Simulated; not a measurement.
# Sm4Sb2, PBE +U: a self-consistent calculation at fixed positions

Program: an electronic-structure code (development build), plane waves with its own PAW datasets. The cell is a known structure type with other elements put in, at an estimated volume. It was generated, and needn't be a real material.

## Input

Lengths are in Å, energies in eV and positions fractional. Keys for the starting density, mixing and convergence are left out.

```yaml
crystal:
  lattice:
    - [4.57166904, 0.0, 0.0]
    - [0.0, 4.57166904, 0.0]
    - [0.0, 0.0, 8.48326323]
  atoms:
    - { symbol: Sm, position: [0.75, 0.25, 0.0], spin: 5.0 }
    - { symbol: Sm, position: [0.25, 0.75, 0.0], spin: 5.0 }
    - { symbol: Sm, position: [0.25, 0.25, 0.3452], spin: 5.0 }
    - { symbol: Sm, position: [0.75, 0.75, 0.6548], spin: 5.0 }
    - { symbol: Sb, position: [0.25, 0.25, 0.71946], spin: 0.0 }
    - { symbol: Sb, position: [0.75, 0.75, 0.28054], spin: 0.0 }
kpoints:
  mp_grid: { grid: [4, 4, 2], shift: [0.0, 0.0, 0.5] }
magnetization:
  spin_polarized: true
scf:
  occupations: { method: cold, width: 0.1765 }
hamiltonian:
  pseudopotentials: { kind: paw }
  xc: pbe
  hubbard:
    projectors: all-electron-ortho-atomic
    sites: [{ species: Sm, l: f, u_eff: 6.14 }]
basis:
  ecutwfc: 420
```

## Result

- Free energy: -45949.3021 eV per cell, -7658.2170 eV per atom (its zero depends on the PAW datasets)
- Energy extrapolated to zero smearing: -45949.3092 eV per cell
- Valence electrons: 94
- k-points at the start of the run: 16 (the crystal's symmetry wasn't imposed)
- Spin: collinear
- Total spin moment of the cell: about 26.0 μB

Electrons near each atom are the smooth valence density's integral over a sphere (radii in Å: Sm 1.40, Sb 1.40). The spheres may overlap, only waves up to 11 Å⁻¹ are summed, and the values aren't ionic charges. The spin moments are the program's own, from other spheres that don't overlap.

| Atom | Electrons | Spin moment, μB |
|---|---|---|
| Sm 1 | 13.98 | 6.19 |
| Sm 2 | 13.98 | 6.19 |
| Sm 3 | 13.86 | 5.98 |
| Sm 4 | 13.86 | 5.98 |
| Sb 5 | 13.30 | -0.09 |
| Sb 6 | 13.30 | -0.09 |

Long-wave Fourier components of the smooth valence density, as the integral over the cell of the density times exp(-iG·r), in electrons:

| h k l | d, Å | Re | Im |
|---|---|---|---|
| 0 0 1 | 8.483 | 7.44 | 0.00 |
| 0 0 2 | 4.242 | -6.58 | 0.00 |
| 0 1 1 | 4.024 | 3.31 | 0.00 |
| 0 1 -1 | 4.024 | -3.31 | 0.00 |
| 1 0 1 | 4.024 | 3.31 | 0.00 |
| 1 0 -1 | 4.024 | -3.31 | 0.00 |
| 1 1 0 | 3.233 | -19.0 | 0.00 |
| 1 -1 0 | 3.233 | 19.0 | 0.00 |
| 0 1 2 | 3.109 | 10.1 | 0.00 |
| 0 1 -2 | 3.109 | -10.1 | 0.00 |
| 1 0 2 | 3.109 | 10.1 | 0.00 |
| 1 0 -2 | 3.109 | -10.1 | 0.00 |
| 1 1 1 | 3.021 | 31.2 | 0.00 |
| 1 1 -1 | 3.021 | 31.2 | 0.00 |

A later search on this cell and these settings reached a lower state, so the state above isn't the ground state. An open f shell has many self-consistent states, and a run often ends in a higher one.
